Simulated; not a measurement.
# Si4Hf4Pt4, a composed functional: a self-consistent calculation at fixed positions

Program: an electronic-structure code (development build), plane waves with its own PAW datasets. The cell matches entry 1522277 of the Crystallography Open Database, at 0.973 times its volume per atom.

## Input

Lengths are in Å, energies in eV and positions fractional. Keys for the starting density, mixing and convergence are left out.

```yaml
crystal:
  lattice:
    - [6.488325, 0.0, 0.0]
    - [0.0, 3.847025, 0.0]
    - [0.0, 0.0, 7.436458]
  atoms:
    - { symbol: Si, position: [0.7573, 0.25, 0.6223] }
    - { symbol: Si, position: [0.7427, 0.75, 0.1223] }
    - { symbol: Si, position: [0.2573, 0.25, 0.8777] }
    - { symbol: Si, position: [0.2427, 0.75, 0.3777] }
    - { symbol: Hf, position: [0.0257, 0.25, 0.1779] }
    - { symbol: Hf, position: [0.4743, 0.75, 0.6779] }
    - { symbol: Hf, position: [0.5257, 0.25, 0.3221] }
    - { symbol: Hf, position: [0.9743, 0.75, 0.8221] }
    - { symbol: Pt, position: [0.1448, 0.25, 0.5631] }
    - { symbol: Pt, position: [0.3552, 0.75, 0.0631] }
    - { symbol: Pt, position: [0.6448, 0.25, 0.9369] }
    - { symbol: Pt, position: [0.8552, 0.75, 0.4369] }
kpoints:
  mp_grid: { grid: [3, 5, 3], shift: [0.0, 0.0, 0.5] }
magnetization:
  spin_polarized: false
scf:
  occupations: { method: fermi_dirac }
  lower_state_search: "off"
hamiltonian:
  pseudopotentials: { kind: paw }
  xc: { exchange: r2scan, correlation: pbe }
basis:
  ecutwfc: 500
```

## Result

- Free energy: -115632.9168 eV per cell, -9636.0764 eV per atom (its zero depends on the PAW datasets)
- Energy extrapolated to zero smearing: -115632.8881 eV per cell
- Valence electrons: 192
- k-points at the start of the run: 12
- Spin: not polarised

Electrons near each atom are the smooth valence density's integral over a sphere (radii in Å: Si 1.40, Hf 1.40, Pt 1.40). The spheres may overlap, only waves up to 11 Å⁻¹ are summed, and the values aren't ionic charges.

| Atom | Electrons |
|---|---|
| Si 1 | 4.08 |
| Si 2 | 4.08 |
| Si 3 | 4.08 |
| Si 4 | 4.08 |
| Hf 5 | 24.07 |
| Hf 6 | 24.07 |
| Hf 7 | 24.07 |
| Hf 8 | 24.07 |
| Pt 9 | 17.39 |
| Pt 10 | 17.39 |
| Pt 11 | 17.39 |
| Pt 12 | 17.39 |

Long-wave Fourier components of the smooth valence density, as its integral over the cell times exp(-iG·r), in electrons:

| h k l | d, Å | Re | Im |
|---|---|---|---|
| 1 0 1 | 4.889 | 4.34 | 0.00 |
| 1 0 -1 | 4.889 | 4.34 | 0.00 |
| 0 0 2 | 3.718 | -12.1 | 0.00 |
| 0 1 1 | 3.417 | -44.6 | 0.00 |
| 0 1 -1 | 3.417 | 44.6 | 0.00 |
| 2 0 0 | 3.244 | 52.4 | 0.00 |
| 1 0 2 | 3.226 | -29.9 | 0.00 |
| 1 0 -2 | 3.226 | 29.9 | 0.00 |
| 1 1 1 | 3.023 | 23.8 | 0.00 |
| 1 1 -1 | 3.023 | 23.8 | 0.00 |
| 1 -1 1 | 3.023 | -23.8 | 0.00 |
| 1 -1 -1 | 3.023 | -23.8 | 0.00 |
| 2 0 1 | 2.974 | -3.74 | 0.00 |
| 2 0 -1 | 2.974 | 3.74 | 0.00 |

This state isn't known to be the ground state.
